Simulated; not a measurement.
# Mg8Pd4, PBE: a self-consistent calculation at fixed positions

Program: an electronic-structure code (development build), plane waves with its own PAW datasets. The cell is a known structure type with other elements put in, then strained and with its atoms displaced. It was generated, and needn't be a real material.

## Input

Lengths are in Å, energies in eV and positions fractional. Keys for the starting density, mixing and convergence are left out.

```yaml
crystal:
  lattice:
    - [5.779751, -0.120722, 0.061333]
    - [-0.089248, 4.444501, 0.019136]
    - [0.082821, 0.034953, 8.069073]
  atoms:
    - { symbol: Mg, position: [0.791578, 0.207677, 0.095846] }
    - { symbol: Mg, position: [0.661212, 0.721425, 0.584481] }
    - { symbol: Mg, position: [0.2932, 0.270015, 0.429254] }
    - { symbol: Mg, position: [0.200939, 0.723287, 0.937542] }
    - { symbol: Pd, position: [0.278785, 0.183049, 0.132168] }
    - { symbol: Pd, position: [0.241859, 0.818137, 0.575425] }
    - { symbol: Pd, position: [0.75225, 0.209298, 0.406635] }
    - { symbol: Pd, position: [0.67331, 0.77742, 0.903187] }
    - { symbol: Mg, position: [0.460172, 0.209751, 0.755932] }
    - { symbol: Mg, position: [0.991025, 0.750102, 0.281842] }
    - { symbol: Mg, position: [0.947551, 0.253968, 0.736144] }
    - { symbol: Mg, position: [0.557188, 0.749857, 0.22691] }
kpoints:
  mp_grid: { grid: [3, 4, 3], shift: [0.0, 0.0, 0.0] }
magnetization:
  spin_polarized: false
scf:
  occupations: { method: fermi_dirac }
  lower_state_search: "off"
hamiltonian:
  pseudopotentials: { kind: paw }
  xc: pbe
basis:
  ecutwfc: 420
```

## Result

- Free energy: -43286.0117 eV per cell, -3607.1676 eV per atom (its zero depends on the PAW datasets)
- Energy extrapolated to zero smearing: -43285.9287 eV per cell
- Valence electrons: 152
- k-points at the start of the run: 19
- Spin: not polarised

Electrons near each atom are the smooth valence density's integral over a sphere (radii in Å: Mg 1.40, Pd 1.40). The spheres may overlap, only waves up to 11 Å⁻¹ are summed, and the values aren't ionic charges.

| Atom | Electrons |
|---|---|
| Mg 1 | 9.21 |
| Mg 2 | 9.27 |
| Mg 3 | 9.40 |
| Mg 4 | 9.02 |
| Pd 5 | 17.34 |
| Pd 6 | 17.40 |
| Pd 7 | 17.40 |
| Pd 8 | 17.36 |
| Mg 9 | 9.14 |
| Mg 10 | 9.13 |
| Mg 11 | 8.97 |
| Mg 12 | 9.20 |

Long-wave Fourier components of the smooth valence density, as its integral over the cell times exp(-iG·r), in electrons:

| h k l | d, Å | Re | Im |
|---|---|---|---|
| 0 0 1 | 8.068 | -4.99 | -5.25 |
| 1 0 0 | 5.775 | -11.0 | 1.86 |
| 1 0 1 | 4.744 | -2.17 | -1.69 |
| 1 0 -1 | 4.650 | -2.11 | 6.25 |
| 0 1 0 | 4.441 | 18.6 | 0.59 |
| 0 0 2 | 4.034 | 3.80 | -1.85 |
| 0 1 1 | 3.906 | -13.4 | 1.56 |
| 0 1 -1 | 3.876 | 14.2 | 6.20 |
| 1 -1 0 | 3.593 | -2.11 | 1.54 |
| 1 1 0 | 3.453 | -3.09 | -7.50 |
| 1 0 2 | 3.340 | -23.0 | -3.59 |
| 1 -1 1 | 3.289 | 6.59 | 1.41 |
| 1 -1 -1 | 3.275 | 15.2 | 10.9 |
| 1 0 -2 | 3.275 | 18.3 | -6.05 |

This state isn't known to be the ground state.
